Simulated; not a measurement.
# MnS2, a composed functional: a self-consistent calculation at fixed positions

Program: an electronic-structure code (development build), plane waves with its own PAW datasets. The system is an isolated atom, molecule or cluster in a periodic box.

## Input

Lengths are in Å, energies in eV and positions fractional. Keys for the starting density, mixing and convergence are left out.

```yaml
crystal:
  lattice:
    - [12.124401, 0.0, 0.0]
    - [0.0, 10.031796, 0.0]
    - [0.0, 0.0, 9.090045]
  atoms:
    - { symbol: Mn, position: [0.510734764, 0.429766228, 0.52570893] }
    - { symbol: S, position: [0.64440907, 0.570233772, 0.505311185] }
    - { symbol: S, position: [0.35559093, 0.517977641, 0.47429107] }
kpoints:
  mp_grid: { grid: [1, 1, 1], shift: [0.0, 0.0, 0.0] }
magnetization:
  spin_polarized: false
scf:
  occupations: { method: fermi_dirac }
  lower_state_search: "off"
hamiltonian:
  pseudopotentials: { kind: paw }
  xc: { exchange: r2scan, correlation: pbe }
basis:
  ecutwfc: 500
```

## Result

- Free energy: -5710.2051 eV per cell, -1903.4017 eV per atom (its zero depends on the PAW datasets)
- Energy extrapolated to zero smearing: -5710.1084 eV per cell
- Valence electrons: 27
- k-points at the start of the run: 1
- Spin: not polarised

Electrons near each atom are the smooth valence density's integral over a sphere (radii in Å: Mn 1.40, S 1.32). The spheres may overlap, only waves up to 11 Å⁻¹ are summed, and the values aren't ionic charges.

| Atom | Electrons |
|---|---|
| Mn 1 | 14.32 |
| S 2 | 5.13 |
| S 3 | 5.15 |

Long-wave Fourier components of the smooth valence density, as its integral over the cell times exp(-iG·r), in electrons:

| h k l | d, Å | Re | Im |
|---|---|---|---|
| 1 0 0 | 12.124 | -21.4 | 0.94 |
| 0 1 0 | 10.032 | -23.7 | -2.82 |
| 0 0 1 | 9.090 | -24.9 | 1.49 |
| 1 1 0 | 7.729 | 17.9 | 3.41 |
| 1 -1 0 | 7.729 | 19.8 | -4.36 |
| 1 0 1 | 7.273 | 19.0 | -2.65 |
| 1 0 -1 | 7.273 | 20.9 | 0.77 |
| 0 1 1 | 6.736 | 22.8 | 1.53 |
| 0 1 -1 | 6.736 | 21.0 | 4.10 |
| 2 0 0 | 6.062 | 10.7 | -1.72 |
| 1 1 1 | 5.888 | -16.6 | -1.84 |
| 1 1 -1 | 5.888 | -16.7 | -4.69 |
| 1 -1 1 | 5.888 | -16.7 | 5.84 |
| 1 -1 -1 | 5.888 | -20.1 | 2.73 |

This state isn't known to be the ground state.
